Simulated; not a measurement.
# Ge4Zr2, r2SCAN with spin-orbit coupling: a self-consistent calculation at fixed positions

Program: an electronic-structure code (development build), plane waves with its own PAW datasets. The cell matches entry 2310672 of the Crystallography Open Database, at 0.976 times its volume per atom.

## Input

Lengths are in Å, energies in eV and positions fractional. Keys for the starting density, mixing and convergence are left out.

```yaml
crystal:
  lattice:
    - [3.758544, 0.0, 0.0]
    - [1.879272, -7.426728, 0.0]
    - [0.0, 0.0, -3.730077]
  atoms:
    - { symbol: Ge, position: [0.75, 0.5, 0.75] }
    - { symbol: Ge, position: [0.25, 0.5, 0.25] }
    - { symbol: Zr, position: [0.106, 0.788, 0.75] }
    - { symbol: Zr, position: [0.894, 0.212, 0.25] }
    - { symbol: Ge, position: [0.441, 0.118, 0.75] }
    - { symbol: Ge, position: [0.559, 0.882, 0.25] }
kpoints:
  mp_grid: { grid: [5, 3, 5], shift: [0.5, 0.0, 0.5] }
magnetization:
  noncollinear: true
  spin_orbit: true
scf:
  occupations: { method: gaussian, width: 0.0635 }
hamiltonian:
  pseudopotentials: { kind: paw_fr }
  xc: r2scan
basis:
  ecutwfc: 500
```

## Result

- Free energy: -25584.3710 eV per cell, -4264.0618 eV per atom (its zero depends on the PAW datasets)
- Energy extrapolated to zero smearing: -25584.3686 eV per cell
- Valence electrons: 80
- k-points at the start of the run: 24
- Spin: spinor wavefunctions, with every site's spin moment under 0.01 μB

Electrons near each atom are the smooth valence density's integral over a sphere (radii in Å: Ge 1.40, Zr 1.40). The spheres may overlap, only waves up to 11 Å⁻¹ are summed, and the values aren't ionic charges.

| Atom | Electrons |
|---|---|
| Ge 1 | 13.20 |
| Ge 2 | 13.20 |
| Zr 3 | 10.14 |
| Zr 4 | 10.14 |
| Ge 5 | 13.27 |
| Ge 6 | 13.27 |

Long-wave Fourier components of the smooth valence density, as its integral over the cell times exp(-iG·r), in electrons:

| h k l | d, Å | Re | Im |
|---|---|---|---|
| 0 1 0 | 7.427 | -1.89 | 0.00 |
| 0 2 0 | 3.713 | 10.3 | 0.00 |
| 1 0 0 | 3.644 | -8.56 | 0.00 |
| 1 1 0 | 3.644 | -8.56 | 0.00 |
| 0 1 1 | 3.333 | 1.01 | 0.00 |
| 0 1 -1 | 3.333 | -1.01 | 0.00 |
| 1 2 0 | 2.994 | -13.5 | 0.00 |
| 1 -1 0 | 2.994 | -13.5 | 0.00 |
| 0 2 1 | 2.632 | 13.4 | 0.00 |
| 0 2 -1 | 2.632 | -13.4 | 0.00 |
| 1 0 1 | 2.607 | -5.30 | 0.00 |
| 1 0 -1 | 2.607 | 5.30 | 0.00 |
| 1 1 1 | 2.607 | 5.30 | 0.00 |
| 1 1 -1 | 2.607 | -5.30 | 0.00 |

This state isn't known to be the ground state.
